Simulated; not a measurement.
# Li3Cu2O4, a composed functional: a self-consistent calculation at fixed positions

Program: an electronic-structure code (development build), plane waves with its own PAW datasets. The cell is strained, with displaced atoms. It was generated, and needn't be a real material.

## Input

Lengths are in Å, energies in eV and positions fractional. Keys for the starting density, mixing and convergence are left out.

```yaml
crystal:
  lattice:
    - [-0.014203, 2.755052, -0.039436]
    - [4.81315, -1.402951, -0.04078]
    - [-1.323722, 1.474951, -6.335211]
  atoms:
    - { symbol: Li, position: [0.014901, 0.447024, 0.490024] }
    - { symbol: Li, position: [0.384841, 0.588152, 0.885457] }
    - { symbol: Li, position: [0.618446, 0.424488, 0.148865] }
    - { symbol: Cu, position: [0.161754, 0.014023, 0.680583] }
    - { symbol: Cu, position: [0.823433, 0.958245, 0.248962] }
    - { symbol: O, position: [0.631196, 0.795839, 0.643668] }
    - { symbol: O, position: [0.3816, 0.197648, 0.351597] }
    - { symbol: O, position: [0.196812, 0.687899, 0.189752] }
    - { symbol: O, position: [0.84213, 0.323413, 0.830675] }
kpoints:
  mp_grid: { grid: [7, 4, 3], shift: [0.5, 0.0, 0.5] }
magnetization:
  spin_polarized: false
scf:
  occupations: { method: fermi_dirac }
  lower_state_search: "off"
hamiltonian:
  pseudopotentials: { kind: paw }
  xc: { exchange: r2scan, correlation: pbe }
basis:
  ecutwfc: 500
```

## Result

- Free energy: -16151.4669 eV per cell, -1794.6074 eV per atom (its zero depends on the PAW datasets)
- Energy extrapolated to zero smearing: -16151.4018 eV per cell
- Valence electrons: 71
- k-points at the start of the run: 43
- Spin: not polarised

Electrons near each atom are the smooth valence density's integral over a sphere (radii in Å: Li 1.40, Cu 1.40, O 0.95). The spheres may overlap, only waves up to 11 Å⁻¹ are summed, and the values aren't ionic charges.

| Atom | Electrons |
|---|---|
| Li 1 | 3.55 |
| Li 2 | 4.21 |
| Li 3 | 4.34 |
| Cu 4 | 20.01 |
| Cu 5 | 19.76 |
| O 6 | 5.91 |
| O 7 | 5.81 |
| O 8 | 5.78 |
| O 9 | 5.68 |

Long-wave Fourier components of the smooth valence density, as its integral over the cell times exp(-iG·r), in electrons:

| h k l | d, Å | Re | Im |
|---|---|---|---|
| 0 0 1 | 6.330 | -8.44 | -2.56 |
| 0 1 0 | 4.717 | 25.2 | 2.44 |
| 0 1 -1 | 4.186 | -15.7 | 1.88 |
| 0 1 1 | 3.477 | -6.03 | -0.06 |
| 0 0 2 | 3.165 | -30.9 | -10.4 |
| 0 1 -2 | 2.897 | -34.4 | 7.80 |
| 1 -1 1 | 2.634 | 4.60 | 3.51 |
| 1 0 0 | 2.599 | 10.0 | 0.24 |
| 1 0 1 | 2.571 | 11.7 | 6.32 |
| 1 -1 0 | 2.550 | 12.1 | 0.56 |
| 0 1 2 | 2.422 | -10.7 | -13.9 |
| 0 2 -1 | 2.363 | -5.78 | -0.24 |
| 0 2 0 | 2.359 | 15.7 | 5.16 |
| 1 -1 2 | 2.329 | -15.8 | -8.91 |

This state isn't known to be the ground state.
